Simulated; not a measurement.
# Ni2SnMn, LDA +U: a self-consistent calculation at fixed positions

Program: an electronic-structure code (development build), plane waves with its own PAW datasets. The cell matches entry 1538638 of the Crystallography Open Database, at 0.996 times its volume per atom.

## Input

Lengths are in Å, energies in eV and positions fractional. Keys for the starting density, mixing and convergence are left out.

```yaml
crystal:
  lattice:
    - [0.0, 3.01980943, 3.01980943]
    - [3.01980943, 0.0, 3.01980943]
    - [3.01980943, 3.01980943, 0.0]
  atoms:
    - { symbol: Ni, position: [0.25, 0.25, 0.25] }
    - { symbol: Ni, position: [0.75, 0.75, 0.75] }
    - { symbol: Sn, position: [0.5, 0.5, 0.5] }
    - { symbol: Mn, position: [0.0, 0.0, 0.0] }
kpoints:
  mp_grid: { grid: [5, 5, 5], shift: [0.0, 0.0, 0.0] }
magnetization:
  spin_polarized: false
scf:
  occupations: { method: fermi_dirac }
  lower_state_search: "off"
hamiltonian:
  pseudopotentials: { kind: paw }
  xc: lda
  hubbard:
    projectors: all-electron-ortho-atomic
    sites:
      - { species: Mn, l: d, u_eff: 5.81 }
      - { species: Ni, l: d, u_eff: 1.62 }
basis:
  ecutwfc: 420
```

## Result

- Free energy: -21258.2863 eV per cell, -5314.5716 eV per atom (its zero depends on the PAW datasets)
- Energy extrapolated to zero smearing: -21258.1467 eV per cell
- Valence electrons: 65
- k-points at the start of the run: 10
- Spin: not polarised

Electrons near each atom are the smooth valence density's integral over a sphere (radii in Å: Ni 1.38, Sn 1.40, Mn 1.40). The spheres may overlap, only waves up to 11 Å⁻¹ are summed, and the values aren't ionic charges.

| Atom | Electrons |
|---|---|
| Ni 1 | 17.80 |
| Ni 2 | 17.80 |
| Sn 3 | 12.56 |
| Mn 4 | 14.56 |

Eigenvalues of the Hubbard occupation matrices (for one spin):

- Ni 1 3d: 0.87 0.87 0.87 0.94 0.94
- Ni 2 3d: 0.87 0.87 0.87 0.94 0.94
- Mn 4 3d: 0.60 0.60 0.60 0.61 0.61

Long-wave Fourier components of the smooth valence density, as its integral over the cell times exp(-iG·r), in electrons:

| h k l | d, Å | Re | Im |
|---|---|---|---|
| 0 0 1 | 3.487 | 2.19 | 0.00 |
| 0 1 0 | 3.487 | 2.19 | 0.00 |
| 1 0 0 | 3.487 | 2.19 | 0.00 |
| 1 1 1 | 3.487 | 2.19 | 0.00 |
| 0 1 1 | 3.020 | -8.74 | 0.00 |
| 1 0 1 | 3.020 | -8.74 | 0.00 |
| 1 1 0 | 3.020 | -8.74 | 0.00 |
| 0 1 -1 | 2.135 | 35.7 | 0.00 |
| 1 0 -1 | 2.135 | 35.7 | 0.00 |
| 1 1 2 | 2.135 | 35.7 | 0.00 |
| 1 2 1 | 2.135 | 35.7 | 0.00 |
| 1 -1 0 | 2.135 | 35.7 | 0.00 |
| 2 1 1 | 2.135 | 35.7 | 0.00 |
| 0 1 2 | 1.821 | 2.20 | 0.00 |

A later search on this cell and these settings reached a lower state, so the state above isn't the ground state.
